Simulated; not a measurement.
# MnGa15P16, r2SCAN +U: a self-consistent calculation at fixed positions

Program: an electronic-structure code (development build), plane waves with its own PAW datasets. The cell is a crystal's, with a point defect. It was generated, and needn't be a real material.

## Input

Lengths are in Å, energies in eV and positions fractional. Keys for the starting density, mixing and convergence are left out.

```yaml
crystal:
  lattice:
    - [-5.47266091, 5.47266091, 5.47266091]
    - [5.47266091, -5.47266091, 5.47266091]
    - [5.47266091, 5.47266091, -5.47266091]
  atoms:
    - { symbol: Mn, position: [0.0, 0.0, 0.0], spin: 3.0 }
    - { symbol: Ga, position: [0.0, 0.25, 0.75] }
    - { symbol: Ga, position: [0.0, 0.5, 0.5] }
    - { symbol: Ga, position: [0.0, 0.75, 0.25] }
    - { symbol: Ga, position: [0.25, 0.0, 0.75] }
    - { symbol: Ga, position: [0.25, 0.25, 0.5] }
    - { symbol: Ga, position: [0.25, 0.5, 0.25] }
    - { symbol: Ga, position: [0.25, 0.75, 0.0] }
    - { symbol: Ga, position: [0.5, 0.0, 0.5] }
    - { symbol: Ga, position: [0.5, 0.25, 0.25] }
    - { symbol: Ga, position: [0.5, 0.5, 0.0] }
    - { symbol: Ga, position: [0.5, 0.75, 0.75] }
    - { symbol: Ga, position: [0.75, 0.0, 0.25] }
    - { symbol: Ga, position: [0.75, 0.25, 0.0] }
    - { symbol: Ga, position: [0.75, 0.5, 0.75] }
    - { symbol: Ga, position: [0.75, 0.75, 0.5] }
    - { symbol: P, position: [0.25, 0.25, 0.25] }
    - { symbol: P, position: [0.25, 0.5, 0.0] }
    - { symbol: P, position: [0.25, 0.75, 0.75] }
    - { symbol: P, position: [0.25, 0.0, 0.5] }
    - { symbol: P, position: [0.5, 0.25, 0.0] }
    - { symbol: P, position: [0.5, 0.5, 0.75] }
    - { symbol: P, position: [0.5, 0.75, 0.5] }
    - { symbol: P, position: [0.5, 0.0, 0.25] }
    - { symbol: P, position: [0.75, 0.25, 0.75] }
    - { symbol: P, position: [0.75, 0.5, 0.5] }
    - { symbol: P, position: [0.75, 0.75, 0.25] }
    - { symbol: P, position: [0.75, 0.0, 0.0] }
    - { symbol: P, position: [0.0, 0.25, 0.5] }
    - { symbol: P, position: [0.0, 0.5, 0.25] }
    - { symbol: P, position: [0.0, 0.75, 0.0] }
    - { symbol: P, position: [0.0, 0.0, 0.75] }
kpoints:
  mp_grid: { grid: [3, 3, 3], shift: [0.5, 0.5, 0.5] }
magnetization:
  spin_polarized: true
scf:
  occupations: { method: fermi_dirac }
hamiltonian:
  pseudopotentials: { kind: paw }
  xc: r2scan
  hubbard:
    projectors: all-electron-ortho-atomic
    sites: [{ species: Mn, l: d, u_eff: 4.31 }]
basis:
  ecutwfc: 500
total_charge: 1
```

## Result

- Free energy: -72925.7663 eV per cell, -2278.9302 eV per atom (its zero depends on the PAW datasets)
- Energy extrapolated to zero smearing: -72925.6649 eV per cell
- Valence electrons: 289
- k-points at the start of the run: 4
- Spin: collinear

Electrons near each atom are the smooth valence density's integral over a sphere (radii in Å: Mn 1.40, Ga 1.40, P 1.39). The spheres may overlap, only waves up to 11 Å⁻¹ are summed, and the values aren't ionic charges. The spin moments are the program's own, from other spheres that don't overlap.

| Atom | Electrons | Spin moment, μB |
|---|---|---|
| Mn 1 | 14.32 | 4.11 |
| Ga 2 | 12.29 | 0.00 |
| Ga 3 | 12.29 | 0.00 |
| Ga 4 | 12.29 | 0.00 |
| Ga 5 | 12.29 | 0.00 |
| Ga 6 | 12.29 | 0.00 |
| Ga 7 | 12.29 | 0.00 |
| Ga 8 | 12.29 | 0.00 |
| Ga 9 | 12.29 | 0.00 |
| Ga 10 | 12.29 | 0.00 |
| Ga 11 | 12.29 | 0.00 |
| Ga 12 | 12.29 | 0.00 |
| Ga 13 | 12.29 | 0.00 |
| Ga 14 | 12.29 | 0.00 |
| Ga 15 | 12.29 | 0.00 |
| Ga 16 | 12.29 | 0.00 |
| P 17 | 4.65 | -0.11 |
| P 18 | 4.63 | -0.02 |
| P 19 | 4.63 | -0.02 |
| P 20 | 4.63 | -0.02 |
| P 21 | 4.63 | -0.02 |
| P 22 | 4.63 | -0.02 |
| P 23 | 4.63 | -0.02 |
| P 24 | 4.63 | -0.02 |
| P 25 | 4.63 | -0.02 |
| P 26 | 4.63 | -0.02 |
| P 27 | 4.63 | -0.02 |
| P 28 | 4.65 | -0.11 |
| P 29 | 4.63 | -0.02 |
| P 30 | 4.63 | -0.02 |
| P 31 | 4.65 | -0.11 |
| P 32 | 4.65 | -0.11 |

Eigenvalues of the Hubbard occupation matrices (spin up; spin down):

- Mn 1 3d: 0.96 0.96 0.96 0.99 0.99; 0.02 0.02 0.11 0.11 0.11

Long-wave Fourier components of the smooth valence density, as its integral over the cell times exp(-iG·r), in electrons:

| h k l | d, Å | Re | Im |
|---|---|---|---|
| 0 0 1 | 7.739 | 1.88 | 0.00 |
| 0 1 0 | 7.739 | 1.88 | 0.00 |
| 0 1 -1 | 7.739 | 1.88 | 0.00 |
| 1 0 0 | 7.739 | 1.88 | 0.00 |
| 1 0 -1 | 7.739 | 1.88 | 0.00 |
| 1 -1 0 | 7.739 | 1.88 | 0.00 |
| 1 1 -1 | 5.473 | 1.72 | 0.00 |
| 1 -1 1 | 5.473 | 1.72 | 0.00 |
| 1 -1 -1 | 5.473 | 1.72 | 0.00 |
| 0 1 1 | 4.468 | 1.61 | 0.03 |
| 0 1 -2 | 4.468 | 1.61 | 0.03 |
| 0 2 -1 | 4.468 | 1.61 | -0.03 |
| 1 0 1 | 4.468 | 1.61 | 0.03 |
| 1 0 -2 | 4.468 | 1.61 | 0.03 |

This state isn't known to be the ground state.
